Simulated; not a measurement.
# Sr2MoFeO6, PBE +U: a self-consistent calculation at fixed positions

Program: an electronic-structure code (development build), plane waves with its own PAW datasets. The cell is strained, with displaced atoms. It was generated, and needn't be a real material.

## Input

Lengths are in Å, energies in eV and positions fractional. Keys for the starting density, mixing and convergence are left out.

```yaml
crystal:
  lattice:
    - [-0.087016, 5.451039, -0.130244]
    - [5.613486, -0.087016, -0.031673]
    - [2.785706, 2.774417, -4.032544]
  atoms:
    - { symbol: Sr, position: [0.766384, 0.250215, 0.503786] }
    - { symbol: Sr, position: [0.243697, 0.72456, 0.531134] }
    - { symbol: Mo, position: [0.515116, 0.52789, 0.970587] }
    - { symbol: Fe, position: [0.967305, 0.01206, 0.016584] }
    - { symbol: O, position: [0.25481, 0.254004, 0.500616] }
    - { symbol: O, position: [0.743717, 0.756118, 0.516838] }
    - { symbol: O, position: [0.245775, 0.279793, 0.989039] }
    - { symbol: O, position: [0.214185, 0.719434, 0.026965] }
    - { symbol: O, position: [0.710942, 0.726185, 0.013897] }
    - { symbol: O, position: [0.769319, 0.239601, 0.979361] }
kpoints:
  mp_grid: { grid: [4, 4, 5], shift: [0.0, 0.0, 0.0] }
magnetization:
  spin_polarized: true
scf:
  occupations: { method: fermi_dirac, width: 0.0677 }
hamiltonian:
  pseudopotentials: { kind: paw }
  xc: pbe
  hubbard:
    projectors: all-electron-ortho-atomic
    sites:
      - { species: Fe, l: d, u_eff: 3.16 }
      - { species: Mo, l: d, u_eff: 1.01 }
basis:
  ecutwfc: 420
```

## Result

- Free energy: -19932.8488 eV per cell, -1993.2849 eV per atom (its zero depends on the PAW datasets)
- Energy extrapolated to zero smearing: -19932.8334 eV per cell
- Valence electrons: 86
- k-points at the start of the run: 42
- Spin: collinear
- Total spin moment of the cell: about 4.0 μB

Electrons near each atom are the smooth valence density's integral over a sphere (radii in Å: Sr 1.40, Mo 1.40, Fe 1.40, O 0.95). The spheres may overlap, only waves up to 11 Å⁻¹ are summed, and the values aren't ionic charges. The spin moments are the program's own, from other spheres that don't overlap.

| Atom | Electrons | Spin moment, μB |
|---|---|---|
| Sr 1 | 8.08 | 0.00 |
| Sr 2 | 8.08 | 0.00 |
| Mo 3 | 14.19 | -0.08 |
| Fe 4 | 16.52 | 3.17 |
| O 5 | 5.69 | 0.07 |
| O 6 | 5.84 | 0.04 |
| O 7 | 5.77 | 0.07 |
| O 8 | 5.72 | 0.04 |
| O 9 | 5.89 | 0.04 |
| O 10 | 5.81 | 0.11 |

Long-wave Fourier components of the smooth valence density, as the integral over the cell of the density times exp(-iG·r), in electrons:

| h k l | d, Å | Re | Im |
|---|---|---|---|
| 0 1 1 | 4.601 | 2.16 | -2.29 |
| 1 0 1 | 4.585 | 3.05 | 0.40 |
| 0 1 0 | 4.547 | -0.23 | 0.43 |
| 1 0 0 | 4.386 | 4.23 | 3.36 |
| 1 -1 0 | 3.971 | 19.8 | 8.47 |
| 0 0 1 | 3.948 | 20.0 | 2.03 |
| 1 1 1 | 3.847 | 20.4 | 0.02 |
| 1 -1 1 | 2.837 | 17.2 | 4.20 |
| 1 1 2 | 2.815 | 17.8 | -0.08 |
| 0 2 1 | 2.805 | 17.8 | -6.20 |
| 1 -1 -1 | 2.764 | 16.8 | 4.41 |
| 2 0 1 | 2.722 | 17.1 | -1.49 |
| 1 1 0 | 2.699 | 16.6 | 0.71 |
| 1 0 2 | 2.415 | 3.48 | -1.52 |

This state isn't known to be the ground state.
